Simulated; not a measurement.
# Cd2Sb2Ca, r2SCAN: a self-consistent calculation at fixed positions

Program: an electronic-structure code (development build), plane waves with its own PAW datasets. The cell matches entry 7221360 of the Crystallography Open Database, at 1.013 times its volume per atom.

## Input

Lengths are in Å, energies in eV and positions fractional. Keys for the starting density, mixing and convergence are left out.

```yaml
crystal:
  lattice:
    - [2.334288, 4.043103, 0.0]
    - [-2.334288, 4.043103, 0.0]
    - [0.0, 0.0, 7.62899]
  atoms:
    - { symbol: Cd, position: [0.3333, 0.3334, 0.6297] }
    - { symbol: Cd, position: [0.6667, 0.6666, 0.3703] }
    - { symbol: Sb, position: [0.3333, 0.3334, 0.2387] }
    - { symbol: Sb, position: [0.6667, 0.6666, 0.7613] }
    - { symbol: Ca, position: [0.0, 0.0, 0.0] }
kpoints:
  mp_grid: { grid: [5, 5, 3], shift: [0.0, 0.0, 0.5] }
magnetization:
  spin_polarized: false
scf:
  occupations: { method: fermi_dirac }
  lower_state_search: "off"
hamiltonian:
  pseudopotentials: { kind: paw }
  xc: r2scan
basis:
  ecutwfc: 500
```

## Result

- Free energy: -31359.2248 eV per cell, -6271.8450 eV per atom (its zero depends on the PAW datasets)
- Energy extrapolated to zero smearing: -31359.2233 eV per cell
- Valence electrons: 80
- k-points at the start of the run: 24
- Spin: not polarised

Electrons near each atom are the smooth valence density's integral over a sphere (radii in Å: Cd 1.40, Sb 1.40, Ca 1.40). The spheres may overlap, only waves up to 11 Å⁻¹ are summed, and the values aren't ionic charges.

| Atom | Electrons |
|---|---|
| Cd 1 | 18.70 |
| Cd 2 | 18.70 |
| Sb 3 | 13.25 |
| Sb 4 | 13.25 |
| Ca 5 | 8.34 |

Long-wave Fourier components of the smooth valence density, as its integral over the cell times exp(-iG·r), in electrons:

| h k l | d, Å | Re | Im |
|---|---|---|---|
| 0 0 1 | 7.629 | -14.8 | 0.00 |
| 0 1 0 | 4.043 | -20.0 | 0.00 |
| 1 0 0 | 4.043 | -20.0 | 0.00 |
| 1 1 0 | 4.043 | -20.0 | 0.00 |
| 0 0 2 | 3.814 | -16.3 | 0.00 |
| 0 1 1 | 3.572 | 17.0 | 0.00 |
| 0 1 -1 | 3.572 | 14.6 | 0.00 |
| 1 0 1 | 3.572 | 17.0 | 0.00 |
| 1 0 -1 | 3.572 | 14.6 | 0.00 |
| 1 1 1 | 3.572 | 14.6 | 0.00 |
| 1 1 -1 | 3.572 | 17.0 | 0.00 |
| 0 1 2 | 2.775 | -9.86 | 0.00 |
| 0 1 -2 | 2.775 | 38.2 | 0.00 |
| 1 0 2 | 2.775 | -9.88 | 0.00 |

This state isn't known to be the ground state.
